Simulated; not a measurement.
# Os2Si2Sm, PBE: a self-consistent calculation at fixed positions

Program: an electronic-structure code (development build), plane waves with its own PAW datasets. The cell is strained, with displaced atoms. It was generated, and needn't be a real material.

## Input

Lengths are in Å, energies in eV and positions fractional. Keys for the starting density, mixing and convergence are left out.

```yaml
crystal:
  lattice:
    - [-0.003703, 4.176006, -0.000583]
    - [4.142118, -0.003703, 0.004183]
    - [2.064261, 2.086841, -4.845182]
  atoms:
    - { symbol: Os, position: [0.705305, 0.218229, 0.557934] }
    - { symbol: Os, position: [0.310768, 0.75995, 0.468113] }
    - { symbol: Si, position: [0.341495, 0.328887, 0.300227] }
    - { symbol: Si, position: [0.58664, 0.63541, 0.788152] }
    - { symbol: Sm, position: [0.014387, 0.033084, 0.952186] }
kpoints:
  mp_grid: { grid: [5, 5, 4], shift: [0.5, 0.5, 0.5] }
magnetization:
  spin_polarized: false
scf:
  occupations: { method: fermi_dirac }
  lower_state_search: "off"
hamiltonian:
  pseudopotentials: { kind: paw }
  xc: pbe
basis:
  ecutwfc: 420
```

## Result

- Free energy: -32282.4673 eV per cell, -6456.4935 eV per atom (its zero depends on the PAW datasets)
- Energy extrapolated to zero smearing: -32282.1240 eV per cell
- Valence electrons: 56
- k-points at the start of the run: 50
- Spin: not polarised

Electrons near each atom are the smooth valence density's integral over a sphere (radii in Å: Os 1.40, Si 1.40, Sm 1.40). The spheres may overlap, only waves up to 11 Å⁻¹ are summed, and the values aren't ionic charges.

| Atom | Electrons |
|---|---|
| Os 1 | 15.24 |
| Os 2 | 15.23 |
| Si 3 | 4.40 |
| Si 4 | 4.07 |
| Sm 5 | 13.84 |

Long-wave Fourier components of the smooth valence density, as the integral over the cell of the density times exp(-iG·r), in electrons:

| h k l | d, Å | Re | Im |
|---|---|---|---|
| 0 0 1 | 4.847 | -12.9 | 5.69 |
| 1 0 1 | 3.836 | 9.00 | 2.23 |
| 1 0 0 | 3.835 | 0.64 | -1.21 |
| 0 1 0 | 3.812 | 11.3 | -2.22 |
| 0 1 1 | 3.806 | 11.1 | 1.42 |
| 1 -1 0 | 2.943 | -6.96 | 3.34 |
| 1 1 1 | 2.938 | -7.01 | 1.27 |
| 1 0 2 | 2.556 | 10.6 | 2.46 |
| 1 0 -1 | 2.555 | 16.2 | -2.02 |
| 0 1 -1 | 2.550 | 1.27 | -4.06 |
| 0 1 2 | 2.545 | 1.08 | 3.04 |
| 1 -1 1 | 2.518 | 20.5 | -0.07 |
| 1 -1 -1 | 2.514 | 20.1 | -1.67 |
| 1 1 0 | 2.514 | 19.7 | -1.86 |

This state isn't known to be the ground state. Spin polarisation was switched off, and a magnetic state may lie much lower.
